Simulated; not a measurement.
# PbNBi3, r2SCAN: a self-consistent calculation at fixed positions

Program: an electronic-structure code (development build), plane waves with its own PAW datasets. The cell is a known structure type with other elements put in, at an estimated volume, with no exact symmetry. It was generated, and needn't be a real material.

## Input

Lengths are in Å, energies in eV and positions fractional. Keys for the starting density, mixing and convergence are left out.

```yaml
crystal:
  lattice:
    - [5.21683291, -0.11045755, 0.03844833]
    - [-0.11045755, 5.26227322, 0.04035761]
    - [0.03844833, 0.04035761, 5.34820802]
  atoms:
    - { symbol: Pb, position: [0.510168, 0.511248, 0.528483] }
    - { symbol: "N", position: [0.039115, 0.016588, 0.986024] }
    - { symbol: Bi, position: [0.007713, 0.493887, 0.510393] }
    - { symbol: Bi, position: [0.547274, 0.009605, 0.532262] }
    - { symbol: Bi, position: [0.476075, 0.501724, 0.991024] }
kpoints:
  mp_grid: { grid: [4, 4, 4], shift: [0.0, 0.0, 0.5] }
magnetization:
  spin_polarized: false
scf:
  occupations: { method: fermi_dirac }
  lower_state_search: "off"
hamiltonian:
  pseudopotentials: { kind: paw }
  xc: r2scan
basis:
  ecutwfc: 500
```

## Result

- Free energy: -49525.4068 eV per cell, -9905.0814 eV per atom (its zero depends on the PAW datasets)
- Energy extrapolated to zero smearing: -49525.3163 eV per cell
- Valence electrons: 64
- k-points at the start of the run: 32
- Spin: not polarised

Electrons near each atom are the smooth valence density's integral over a sphere (radii in Å: Pb 1.40, N 1.02, Bi 1.40). The spheres may overlap, only waves up to 11 Å⁻¹ are summed, and the values aren't ionic charges.

| Atom | Electrons |
|---|---|
| Pb 1 | 12.78 |
| N 2 | 4.15 |
| Bi 3 | 12.95 |
| Bi 4 | 12.92 |
| Bi 5 | 12.92 |

Long-wave Fourier components of the smooth valence density, as its integral over the cell times exp(-iG·r), in electrons:

| h k l | d, Å | Re | Im |
|---|---|---|---|
| 0 0 1 | 5.347 | -18.0 | 6.21 |
| 0 1 0 | 5.258 | -18.3 | -0.74 |
| 1 0 0 | 5.213 | -17.7 | 0.71 |
| 1 -1 0 | 3.783 | 3.54 | 4.20 |
| 0 1 1 | 3.779 | 3.46 | -0.50 |
| 1 0 1 | 3.761 | 2.16 | -8.36 |
| 0 1 -1 | 3.720 | 3.34 | 0.52 |
| 1 0 -1 | 3.705 | 3.11 | -2.20 |
| 1 1 0 | 3.626 | 3.57 | 2.19 |
| 1 -1 -1 | 3.089 | 19.9 | -1.79 |
| 1 -1 1 | 3.088 | 19.0 | -1.79 |
| 1 1 1 | 3.031 | 18.4 | -1.79 |
| 1 1 -1 | 2.972 | 18.7 | -1.81 |
| 0 0 2 | 2.674 | 29.0 | -4.65 |

This state isn't known to be the ground state.
